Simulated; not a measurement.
# Ag5Pb, r2SCAN: a self-consistent calculation at fixed positions

Program: an electronic-structure code (development build), plane waves with its own PAW datasets. The cell is a known structure type with other elements put in, at an estimated volume. It was generated, and needn't be a real material.

## Input

Lengths are in Å, energies in eV and positions fractional. Keys for the starting density, mixing and convergence are left out.

```yaml
crystal:
  lattice:
    - [2.63853, 4.570066, 0.0]
    - [-2.63853, 4.570066, 0.0]
    - [-2.63853, 1.523352, 4.951306]
  atoms:
    - { symbol: Ag, position: [0.6693, 0.6614, 0.0079] }
    - { symbol: Ag, position: [0.3307, 0.3386, 0.9921] }
    - { symbol: Pb, position: [0.0, 0.0, 0.0] }
    - { symbol: Ag, position: [0.5, 0.6736, 0.5001] }
    - { symbol: Ag, position: [0.8264, 0.9999, 0.5001] }
    - { symbol: Ag, position: [0.1737, 0.3263, 0.5001] }
kpoints:
  mp_grid: { grid: [4, 5, 4], shift: [0.5, 0.0, 0.5] }
magnetization:
  spin_polarized: false
scf:
  occupations: { method: cold, width: 0.0551 }
  lower_state_search: "off"
hamiltonian:
  pseudopotentials: { kind: paw }
  xc: r2scan
basis:
  ecutwfc: 500
```

## Result

- Free energy: -49940.0973 eV per cell, -8323.3495 eV per atom (its zero depends on the PAW datasets)
- Energy extrapolated to zero smearing: -49940.0967 eV per cell
- Valence electrons: 109
- k-points at the start of the run: 40
- Spin: not polarised

Electrons near each atom are the smooth valence density's integral over a sphere (radii in Å: Ag 1.40, Pb 1.40). The spheres may overlap, only waves up to 11 Å⁻¹ are summed, and the values aren't ionic charges.

| Atom | Electrons |
|---|---|
| Ag 1 | 18.03 |
| Ag 2 | 18.03 |
| Pb 3 | 12.07 |
| Ag 4 | 18.01 |
| Ag 5 | 18.01 |
| Ag 6 | 18.01 |

Long-wave Fourier components of the smooth valence density, as its integral over the cell times exp(-iG·r), in electrons:

| h k l | d, Å | Re | Im |
|---|---|---|---|
| 0 0 1 | 4.951 | -5.44 | 0.03 |
| 0 1 1 | 4.368 | -6.14 | -0.01 |
| 1 0 0 | 4.368 | -6.14 | 0.00 |
| 1 1 0 | 4.368 | -6.13 | 0.00 |
| 0 1 0 | 3.892 | -5.07 | 0.00 |
| 1 0 -1 | 3.892 | -5.08 | 0.01 |
| 1 1 1 | 3.892 | -5.07 | 0.00 |
| 1 1 -1 | 2.882 | -2.73 | 0.00 |
| 0 1 2 | 2.882 | -2.73 | 0.00 |
| 1 0 1 | 2.882 | -2.73 | 0.00 |
| 1 -1 -1 | 2.639 | 12.2 | -29.5 |
| 1 2 1 | 2.639 | 12.2 | -29.6 |
| 2 1 0 | 2.639 | 12.2 | 29.5 |
| 0 1 -1 | 2.491 | -7.14 | -0.01 |

This state isn't known to be the ground state.
